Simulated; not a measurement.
# Sc2Fe4, r2SCAN: a self-consistent calculation at fixed positions

Program: an electronic-structure code (development build), plane waves with its own PAW datasets. The cell is strained, with displaced atoms. It was generated, and needn't be a real material.

## Input

Lengths are in Å, energies in eV and positions fractional. Keys for the starting density, mixing and convergence are left out.

```yaml
crystal:
  lattice:
    - [0.010354, 3.485306, 3.720884]
    - [3.485858, 0.0357, 3.695538]
    - [3.57797, 3.552073, -0.056413]
  atoms:
    - { symbol: Sc, position: [0.122899, 0.98248, 0.951982] }
    - { symbol: Sc, position: [0.231152, 0.214315, 0.283866] }
    - { symbol: Fe, position: [0.654393, 0.578587, 0.67] }
    - { symbol: Fe, position: [0.147128, 0.586765, 0.654715] }
    - { symbol: Fe, position: [0.614806, 0.604432, 0.136513] }
    - { symbol: Fe, position: [0.671134, 0.086277, 0.611411] }
kpoints:
  mp_grid: { grid: [5, 5, 4], shift: [0.0, 0.0, 0.0] }
magnetization:
  spin_polarized: false
scf:
  occupations: { method: fermi_dirac, width: 0.0127 }
  lower_state_search: "off"
hamiltonian:
  pseudopotentials: { kind: paw }
  xc: r2scan
basis:
  ecutwfc: 500
```

## Result

- Free energy: -22221.2239 eV per cell, -3703.5373 eV per atom (its zero depends on the PAW datasets)
- Energy extrapolated to zero smearing: -22221.2210 eV per cell
- Valence electrons: 86
- k-points at the start of the run: 51
- Spin: not polarised

Electrons near each atom are the smooth valence density's integral over a sphere (radii in Å: Sc 1.40, Fe 1.40). The spheres may overlap, only waves up to 11 Å⁻¹ are summed, and the values aren't ionic charges.

| Atom | Electrons |
|---|---|
| Sc 1 | 9.74 |
| Sc 2 | 9.56 |
| Fe 3 | 15.83 |
| Fe 4 | 15.82 |
| Fe 5 | 15.82 |
| Fe 6 | 15.81 |

Long-wave Fourier components of the smooth valence density, as the integral over the cell of the density times exp(-iG·r), in electrons:

| h k l | d, Å | Re | Im |
|---|---|---|---|
| 0 0 1 | 4.221 | -9.48 | 15.9 |
| 1 1 1 | 4.137 | -10.1 | -16.1 |
| 1 0 0 | 4.114 | -9.20 | 7.38 |
| 0 1 0 | 4.077 | -12.5 | 7.57 |
| 1 1 0 | 3.736 | 1.99 | -6.89 |
| 0 1 1 | 3.525 | -4.54 | 2.13 |
| 1 0 1 | 3.500 | -4.79 | -1.62 |
| 1 0 -1 | 2.593 | 7.06 | -7.77 |
| 0 1 -1 | 2.564 | 7.95 | 7.46 |
| 2 1 1 | 2.544 | 7.84 | 1.74 |
| 1 2 1 | 2.536 | 10.2 | 0.64 |
| 1 1 2 | 2.520 | 11.2 | 1.80 |
| 1 -1 0 | 2.448 | 9.27 | -0.93 |
| 1 1 -1 | 2.252 | 18.5 | -20.8 |

This state isn't known to be the ground state. Spin polarisation was switched off, and a magnetic state may lie much lower.
